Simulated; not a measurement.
# In4Ni2S7Se, PBE +U: a self-consistent calculation at fixed positions

Program: an electronic-structure code (development build), plane waves with its own PAW datasets. The cell is a crystal's, with a point defect. It was generated, and needn't be a real material.

## Input

Lengths are in Å, energies in eV and positions fractional. Keys for the starting density, mixing and convergence are left out.

```yaml
crystal:
  lattice:
    - [-0.00247, 5.317047, 5.341975]
    - [5.30277, 0.029246, 5.310259]
    - [5.337558, 5.320119, -0.005542]
  atoms:
    - { symbol: In, position: [0.627255, 0.62893, 0.621959] }
    - { symbol: In, position: [0.128894, 0.603658, 0.634581] }
    - { symbol: In, position: [0.622291, 0.622053, 0.127672] }
    - { symbol: In, position: [0.632244, 0.12816, 0.622324] }
    - { symbol: Ni, position: [0.977812, 0.008944, 0.003696], spin: 2.0 }
    - { symbol: Ni, position: [0.247811, 0.265625, 0.228541], spin: -2.0 }
    - { symbol: S, position: [0.366313, 0.386999, 0.385938] }
    - { symbol: S, position: [0.408539, 0.875306, 0.862531] }
    - { symbol: Se, position: [0.387949, 0.387013, 0.871046] }
    - { symbol: S, position: [0.85963, 0.407511, 0.872933] }
    - { symbol: S, position: [0.835951, 0.403402, 0.38806] }
    - { symbol: S, position: [0.879307, 0.851961, 0.877035] }
    - { symbol: S, position: [0.409586, 0.822891, 0.369783] }
    - { symbol: S, position: [0.878462, 0.850263, 0.401863] }
kpoints:
  mp_grid: { grid: [3, 3, 3], shift: [0.0, 0.0, 0.5] }
magnetization:
  spin_polarized: true
scf:
  occupations: { method: gaussian, width: 0.017 }
hamiltonian:
  pseudopotentials: { kind: paw }
  xc: pbe
  hubbard:
    sites: [{ species: Ni, l: d, u_eff: 2.94 }]
    projectors: all-electron-ortho-atomic
total_charge: 1
basis:
  ecutwfc: 420
```

## Result

- Free energy: -45863.0418 eV per cell, -3275.9316 eV per atom (its zero depends on the PAW datasets)
- Energy extrapolated to zero smearing: -45863.0416 eV per cell
- Valence electrons: 145
- k-points at the start of the run: 14
- Spin: collinear
- Total spin moment of the cell: about 0.3 μB

Electrons near each atom are the smooth valence density's integral over a sphere (radii in Å: In 1.40, Ni 1.38, S 1.32, Se 1.40). The spheres may overlap, only waves up to 11 Å⁻¹ are summed, and the values aren't ionic charges. The spin moments are the program's own, from other spheres that don't overlap.

| Atom | Electrons | Spin moment, μB |
|---|---|---|
| In 1 | 11.61 | 0.00 |
| In 2 | 11.53 | 0.00 |
| In 3 | 11.62 | 0.00 |
| In 4 | 11.41 | 0.00 |
| Ni 5 | 17.01 | 1.54 |
| Ni 6 | 17.18 | -1.41 |
| S 7 | 5.32 | -0.08 |
| S 8 | 5.30 | 0.13 |
| Se 9 | 15.20 | -0.03 |
| S 10 | 5.40 | 0.06 |
| S 11 | 5.37 | -0.03 |
| S 12 | 5.31 | 0.08 |
| S 13 | 5.36 | -0.05 |
| S 14 | 5.31 | 0.12 |

Long-wave Fourier components of the smooth valence density, as its integral over the cell times exp(-iG·r), in electrons:

| h k l | d, Å | Re | Im |
|---|---|---|---|
| 0 0 1 | 6.157 | 8.42 | 7.15 |
| 1 0 0 | 6.153 | -8.63 | -1.96 |
| 1 1 1 | 6.149 | -6.90 | 7.46 |
| 0 1 0 | 6.104 | -13.1 | -5.18 |
| 1 1 0 | 5.329 | -0.06 | 11.8 |
| 0 1 1 | 5.321 | 1.57 | -10.9 |
| 1 0 1 | 5.304 | -0.23 | -9.71 |
| 1 0 -1 | 3.779 | 20.7 | -0.46 |
| 2 1 1 | 3.768 | 37.8 | 0.55 |
| 1 1 2 | 3.768 | 20.5 | 4.93 |
| 1 2 1 | 3.752 | 38.2 | -1.85 |
| 0 1 -1 | 3.750 | 20.4 | -2.82 |
| 1 -1 0 | 3.745 | 38.8 | 5.40 |
| 2 1 0 | 3.220 | 30.1 | 22.9 |

This state isn't known to be the ground state.
